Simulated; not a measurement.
# AlCl, r2SCAN: a self-consistent calculation at fixed positions

Program: an electronic-structure code (development build), plane waves with its own PAW datasets. The cell is a known structure type with other elements put in, then strained and with its atoms displaced. It was generated, and needn't be a real material.

## Input

Lengths are in Å, energies in eV and positions fractional. Keys for the starting density, mixing and convergence are left out.

```yaml
crystal:
  lattice:
    - [0.080784, 2.712189, 2.739121]
    - [2.820359, 0.055287, 2.764617]
    - [2.741709, 2.659035, 0.133938]
  atoms:
    - { symbol: Al, position: [0.007448, 0.993677, 0.017341] }
    - { symbol: Cl, position: [0.49537, 0.492754, 0.510178] }
kpoints:
  mp_grid: { grid: [6, 6, 6], shift: [0.5, 0.5, 0.5] }
magnetization:
  spin_polarized: false
scf:
  occupations: { method: fermi_dirac, width: 0.0347 }
  lower_state_search: "off"
hamiltonian:
  pseudopotentials: { kind: paw }
  xc: r2scan
basis:
  ecutwfc: 500
```

## Result

- Free energy: -1623.8128 eV per cell, -811.9064 eV per atom (its zero depends on the PAW datasets)
- Energy extrapolated to zero smearing: -1623.8128 eV per cell
- Valence electrons: 10
- k-points at the start of the run: 108
- Spin: not polarised

Electrons near each atom are the smooth valence density's integral over a sphere (radii in Å: Al 1.40, Cl 1.28). The spheres may overlap, only waves up to 11 Å⁻¹ are summed, and the values aren't ionic charges.

| Atom | Electrons |
|---|---|
| Al 1 | 1.87 |
| Cl 2 | 6.28 |

Long-wave Fourier components of the smooth valence density, as its integral over the cell times exp(-iG·r), in electrons:

| h k l | d, Å | Re | Im |
|---|---|---|---|
| 1 1 1 | 3.214 | -3.15 | -0.10 |
| 0 1 0 | 3.125 | -3.09 | -0.14 |
| 1 0 0 | 3.091 | -3.07 | -0.12 |
| 0 0 1 | 3.008 | -3.00 | 0.17 |
| 0 1 1 | 2.737 | 3.37 | -0.07 |
| 1 1 0 | 2.680 | 3.21 | 0.24 |
| 1 0 1 | 2.656 | 3.17 | -0.12 |
| 1 2 1 | 1.974 | 1.23 | 0.09 |
| 2 1 1 | 1.926 | 1.09 | 0.08 |
| 1 -1 0 | 1.907 | 1.04 | -0.01 |
| 1 1 2 | 1.905 | 1.04 | -0.03 |
| 1 0 -1 | 1.861 | 0.91 | 0.09 |
| 0 1 -1 | 1.849 | 0.87 | 0.09 |
| 1 2 2 | 1.676 | -0.71 | 0.02 |

This state isn't known to be the ground state.
